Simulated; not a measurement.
# Cu4La4Mg2, a composed functional +U: a self-consistent calculation at fixed positions

Program: an electronic-structure code (development build), plane waves with its own PAW datasets. The cell is strained, with displaced atoms. It was generated, and needn't be a real material.

## Input

Lengths are in Å, energies in eV and positions fractional. Keys for the starting density, mixing and convergence are left out.

```yaml
crystal:
  lattice:
    - [7.801262, 0.00391, -0.01744]
    - [0.00391, 7.757133, -0.000212]
    - [-0.008726, -0.000106, 3.905538]
  atoms:
    - { symbol: Cu, position: [0.392283, 0.875856, 0.023474] }
    - { symbol: Cu, position: [0.129087, 0.368764, 0.002482] }
    - { symbol: Cu, position: [0.623166, 0.110619, 0.010964] }
    - { symbol: Cu, position: [0.872586, 0.621102, 0.994364] }
    - { symbol: La, position: [0.173297, 0.673584, 0.498247] }
    - { symbol: La, position: [0.339081, 0.16608, 0.489847] }
    - { symbol: La, position: [0.839191, 0.322617, 0.488833] }
    - { symbol: La, position: [0.677687, 0.827681, 0.496391] }
    - { symbol: Mg, position: [0.006908, 0.005487, 0.997582] }
    - { symbol: Mg, position: [0.501775, 0.500015, 0.010514] }
kpoints:
  mp_grid: { grid: [3, 3, 5], shift: [0.5, 0.5, 0.0] }
magnetization:
  spin_polarized: false
scf:
  occupations: { method: gaussian, width: 0.2166 }
  lower_state_search: "off"
hamiltonian:
  pseudopotentials: { kind: paw }
  xc: { exchange: { rpbe: 0.76, pbe: 0.24 }, correlation: lyp }
  hubbard:
    projectors: all-electron-ortho-atomic
    sites: [{ species: Cu, l: d, u_eff: 3.54 }]
basis:
  ecutwfc: 420
```

## Result

- Free energy: -55379.0878 eV per cell, -5537.9088 eV per atom (its zero depends on the PAW datasets)
- Energy extrapolated to zero smearing: -55378.9711 eV per cell
- Valence electrons: 140
- k-points at the start of the run: 23
- Spin: not polarised

Electrons near each atom are the smooth valence density's integral over a sphere (radii in Å: Cu 1.40, La 1.40, Mg 1.40). The spheres may overlap, only waves up to 11 Å⁻¹ are summed, and the values aren't ionic charges.

| Atom | Electrons |
|---|---|
| Cu 1 | 18.65 |
| Cu 2 | 18.59 |
| Cu 3 | 18.65 |
| Cu 4 | 18.59 |
| La 5 | 8.25 |
| La 6 | 8.26 |
| La 7 | 8.25 |
| La 8 | 8.26 |
| Mg 9 | 8.95 |
| Mg 10 | 8.93 |

Eigenvalues of the Hubbard occupation matrices (for one spin):

- Cu 1 3d: 0.97 0.98 0.98 0.98 0.98
- Cu 2 3d: 0.97 0.98 0.98 0.98 0.98
- Cu 3 3d: 0.97 0.98 0.98 0.98 0.98
- Cu 4 3d: 0.97 0.98 0.98 0.98 0.98

Long-wave Fourier components of the smooth valence density, as its integral over the cell times exp(-iG·r), in electrons:

| h k l | d, Å | Re | Im |
|---|---|---|---|
| 1 0 0 | 7.801 | -1.77 | 1.00 |
| 0 1 0 | 7.757 | 2.03 | 0.09 |
| 1 1 0 | 5.503 | -28.2 | -1.41 |
| 1 -1 0 | 5.498 | -23.6 | 3.17 |
| 0 0 1 | 3.905 | 57.1 | -4.58 |
| 2 0 0 | 3.901 | 6.49 | -0.12 |
| 0 2 0 | 3.879 | 5.56 | -0.71 |
| 1 0 -1 | 3.499 | -0.50 | -2.62 |
| 0 1 -1 | 3.488 | 0.77 | 1.97 |
| 0 1 1 | 3.488 | 0.61 | -2.25 |
| 2 1 0 | 3.486 | -24.5 | -1.31 |
| 1 0 1 | 3.486 | -2.84 | 4.19 |
| 2 -1 0 | 3.483 | 31.0 | -2.74 |
| 1 2 0 | 3.474 | 25.6 | 1.41 |

This state isn't known to be the ground state.
